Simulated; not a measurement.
# ZrGaNi2, PBE: a self-consistent calculation at fixed positions

Program: an electronic-structure code (development build), plane waves with its own PAW datasets. The cell is strained, with displaced atoms. It was generated, and needn't be a real material.

## Input

Lengths are in Å, energies in eV and positions fractional. Keys for the starting density, mixing and convergence are left out.

```yaml
crystal:
  lattice:
    - [-0.034463, 3.025259, 3.199152]
    - [3.001967, 0.055595, 3.109093]
    - [3.001757, 2.934991, 0.055805]
  atoms:
    - { symbol: Zr, position: [0.498751, 0.552643, 0.484109] }
    - { symbol: Ga, position: [0.05928, 0.096418, 0.891223] }
    - { symbol: Ni, position: [0.173012, 0.298225, 0.291891] }
    - { symbol: Ni, position: [0.828793, 0.795578, 0.686629] }
kpoints:
  mp_grid: { grid: [5, 5, 5], shift: [0.5, 0.5, 0.5] }
magnetization:
  spin_polarized: false
scf:
  occupations: { method: fermi_dirac }
  lower_state_search: "off"
hamiltonian:
  pseudopotentials: { kind: paw }
  xc: pbe
basis:
  ecutwfc: 420
```

## Result

- Free energy: -19647.4417 eV per cell, -4911.8604 eV per atom (its zero depends on the PAW datasets)
- Energy extrapolated to zero smearing: -19647.3983 eV per cell
- Valence electrons: 61
- k-points at the start of the run: 63
- Spin: not polarised

Electrons near each atom are the smooth valence density's integral over a sphere (radii in Å: Zr 1.40, Ga 1.40, Ni 1.38). The spheres may overlap, only waves up to 11 Å⁻¹ are summed, and the values aren't ionic charges.

| Atom | Electrons |
|---|---|
| Zr 1 | 10.32 |
| Ga 2 | 12.62 |
| Ni 3 | 18.19 |
| Ni 4 | 17.96 |

Long-wave Fourier components of the smooth valence density, as the integral over the cell of the density times exp(-iG·r), in electrons:

| h k l | d, Å | Re | Im |
|---|---|---|---|
| 1 0 0 | 3.581 | 16.0 | -3.76 |
| 1 1 1 | 3.527 | -1.68 | -0.30 |
| 0 1 0 | 3.443 | 1.30 | -3.27 |
| 0 0 1 | 3.441 | -8.72 | 4.86 |
| 1 1 0 | 3.123 | -12.5 | -2.42 |
| 0 1 1 | 3.019 | -10.2 | 5.17 |
| 1 0 1 | 2.950 | -12.3 | 1.77 |
| 2 1 1 | 2.198 | 27.0 | -9.65 |
| 1 0 -1 | 2.182 | 22.5 | -7.86 |
| 1 2 1 | 2.159 | 26.7 | -18.7 |
| 1 -1 0 | 2.122 | 28.8 | 8.30 |
| 1 1 2 | 2.098 | 31.2 | -1.26 |
| 0 1 -1 | 2.095 | 24.4 | -15.6 |
| 2 1 0 | 1.901 | -17.0 | -0.66 |

This state isn't known to be the ground state. Spin polarisation was switched off, and a magnetic state may lie much lower.
